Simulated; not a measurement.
# Ag2F8Au2, a composed functional: a self-consistent calculation at fixed positions

Program: an electronic-structure code (development build), plane waves with its own PAW datasets. The cell is strained, with displaced atoms. It was generated, and needn't be a real material.

## Input

Lengths are in Å, energies in eV and positions fractional. Keys for the starting density, mixing and convergence are left out.

```yaml
crystal:
  lattice:
    - [0.017716, 5.882913, -0.112145]
    - [5.823945, 0.017716, -0.148791]
    - [3.05979, 3.055049, -5.737084]
  atoms:
    - { symbol: Ag, position: [0.270107, 0.259816, 0.487904] }
    - { symbol: Ag, position: [0.753606, 0.760803, 0.491842] }
    - { symbol: F, position: [0.545748, 0.054807, 0.233717] }
    - { symbol: F, position: [0.046409, 0.212372, 0.225368] }
    - { symbol: F, position: [0.206499, 0.721733, 0.242292] }
    - { symbol: F, position: [0.724708, 0.549118, 0.238771] }
    - { symbol: F, position: [0.947056, 0.779068, 0.764161] }
    - { symbol: F, position: [0.453971, 0.955513, 0.75034] }
    - { symbol: F, position: [0.290931, 0.447717, 0.764263] }
    - { symbol: F, position: [0.784083, 0.292084, 0.763189] }
    - { symbol: Au, position: [0.503602, 0.990826, 0.999693] }
    - { symbol: Au, position: [0.986517, 0.480977, 0.016894] }
kpoints:
  mp_grid: { grid: [4, 4, 3], shift: [0.5, 0.5, 0.5] }
magnetization:
  spin_polarized: false
scf:
  occupations: { method: fermi_dirac }
  lower_state_search: "off"
hamiltonian:
  pseudopotentials: { kind: paw }
  xc: { exchange: r2scan, correlation: pbesol }
basis:
  ecutwfc: 500
```

## Result

- Free energy: -48061.5797 eV per cell, -4005.1316 eV per atom (its zero depends on the PAW datasets)
- Energy extrapolated to zero smearing: -48061.5796 eV per cell
- Valence electrons: 132
- k-points at the start of the run: 24
- Spin: not polarised

Electrons near each atom are the smooth valence density's integral over a sphere (radii in Å: Ag 1.40, F 0.96, Au 1.40). The spheres may overlap, only waves up to 11 Å⁻¹ are summed, and the values aren't ionic charges.

| Atom | Electrons |
|---|---|
| Ag 1 | 17.69 |
| Ag 2 | 17.70 |
| F 3 | 6.70 |
| F 4 | 6.84 |
| F 5 | 6.78 |
| F 6 | 6.77 |
| F 7 | 6.71 |
| F 8 | 6.68 |
| F 9 | 6.70 |
| F 10 | 6.75 |
| Au 11 | 18.21 |
| Au 12 | 18.51 |

Long-wave Fourier components of the smooth valence density, as the integral over the cell of the density times exp(-iG·r), in electrons:

| h k l | d, Å | Re | Im |
|---|---|---|---|
| 0 0 1 | 5.598 | 3.08 | -3.60 |
| 1 0 1 | 5.288 | 1.95 | -0.86 |
| 0 1 1 | 5.272 | -0.63 | -0.85 |
| 1 0 0 | 5.127 | -1.38 | 2.25 |
| 0 1 0 | 5.060 | 0.07 | -1.25 |
| 1 1 1 | 4.145 | -10.3 | -4.65 |
| 1 -1 0 | 4.126 | -10.6 | -0.40 |
| 1 1 2 | 3.435 | -54.7 | 0.91 |
| 1 -1 -1 | 3.336 | -51.6 | 1.90 |
| 1 -1 1 | 3.307 | -52.4 | 2.06 |
| 1 1 0 | 3.237 | -52.2 | 1.00 |
| 0 1 2 | 3.216 | -0.15 | 0.30 |
| 1 0 2 | 3.206 | -1.06 | -1.46 |
| 1 0 -1 | 3.099 | 2.29 | 3.39 |

This state isn't known to be the ground state.
